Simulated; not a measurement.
# O4Zr2, r2SCAN0: a self-consistent calculation at fixed positions

Program: an electronic-structure code (development build), plane waves with its own PAW datasets. The cell is strained, with displaced atoms. It was generated, and needn't be a real material.

## Input

Lengths are in Å, energies in eV and positions fractional. Keys for the starting density, mixing and convergence are left out.

```yaml
crystal:
  lattice:
    - [3.55227664, 0.02540436, 0.04455747]
    - [0.02540436, 3.54995796, 0.02694503]
    - [0.06428525, 0.03887492, 5.2112396]
  atoms:
    - { symbol: O, position: [0.99973471, 0.49094598, 0.05079344] }
    - { symbol: O, position: [0.00270498, 0.50390023, 0.55096205] }
    - { symbol: O, position: [0.50695355, 0.01120722, 0.45211488] }
    - { symbol: O, position: [0.50403908, 0.98916059, 0.95101623] }
    - { symbol: Zr, position: [0.99904483, 0.00038856, 0.99690072] }
    - { symbol: Zr, position: [0.49733482, 0.49604185, 0.49431641] }
kpoints:
  mp_grid: { grid: [3, 3, 2], shift: [0, 0, 0] }
magnetization:
  spin_polarized: false
scf:
  occupations: { method: fermi_dirac, width: 0.0195 }
hamiltonian:
  pseudopotentials: { kind: paw }
  xc: r2scan0
basis:
  ecutwfc: 500
```

## Result

The hybrid ran on the mesh above. Its free energy and density were then corrected to a 5×5×4 mesh, by adding the change that an r2SCAN run showed between the two meshes.

- Free energy: -10662.8338 eV per cell, -1777.1390 eV per atom (its zero depends on the PAW datasets)
- Valence electrons: 48
- k-points at the start of the run: 10
- Spin: not polarised

Electrons near each atom are the smooth valence density's integral over a sphere (radii in Å: O 0.95, Zr 1.40). The spheres may overlap, only waves up to 11 Å⁻¹ are summed, and the values aren't ionic charges.

| Atom | Electrons |
|---|---|
| O 1 | 6.11 |
| O 2 | 6.10 |
| O 3 | 6.13 |
| O 4 | 6.12 |
| Zr 5 | 12.09 |
| Zr 6 | 12.12 |

Long-wave Fourier components of the smooth valence density, as its integral over the cell times exp(-iG·r), in electrons:

| h k l | d, Å | Re | Im |
|---|---|---|---|
| 0 0 1 | 5.210 | -0.01 | -0.10 |
| 1 0 0 | 3.551 | 0.00 | 0.20 |
| 0 1 0 | 3.549 | -0.01 | -0.38 |
| 1 0 1 | 2.969 | 11.7 | 0.44 |
| 0 1 1 | 2.954 | 11.3 | 0.73 |
| 0 1 -1 | 2.913 | 11.7 | 0.03 |
| 1 0 -1 | 2.901 | 11.3 | -0.16 |
| 0 0 2 | 2.605 | 24.0 | 0.37 |
| 1 1 0 | 2.528 | -6.86 | 0.44 |
| 1 -1 0 | 2.493 | -6.83 | 0.47 |
| 1 1 1 | 2.300 | 0.05 | -1.17 |
| 1 -1 1 | 2.255 | -0.04 | 0.61 |
| 1 1 -1 | 2.250 | -0.07 | -0.94 |
| 1 -1 -1 | 2.243 | 0.09 | 0.78 |

This state isn't known to be the ground state.
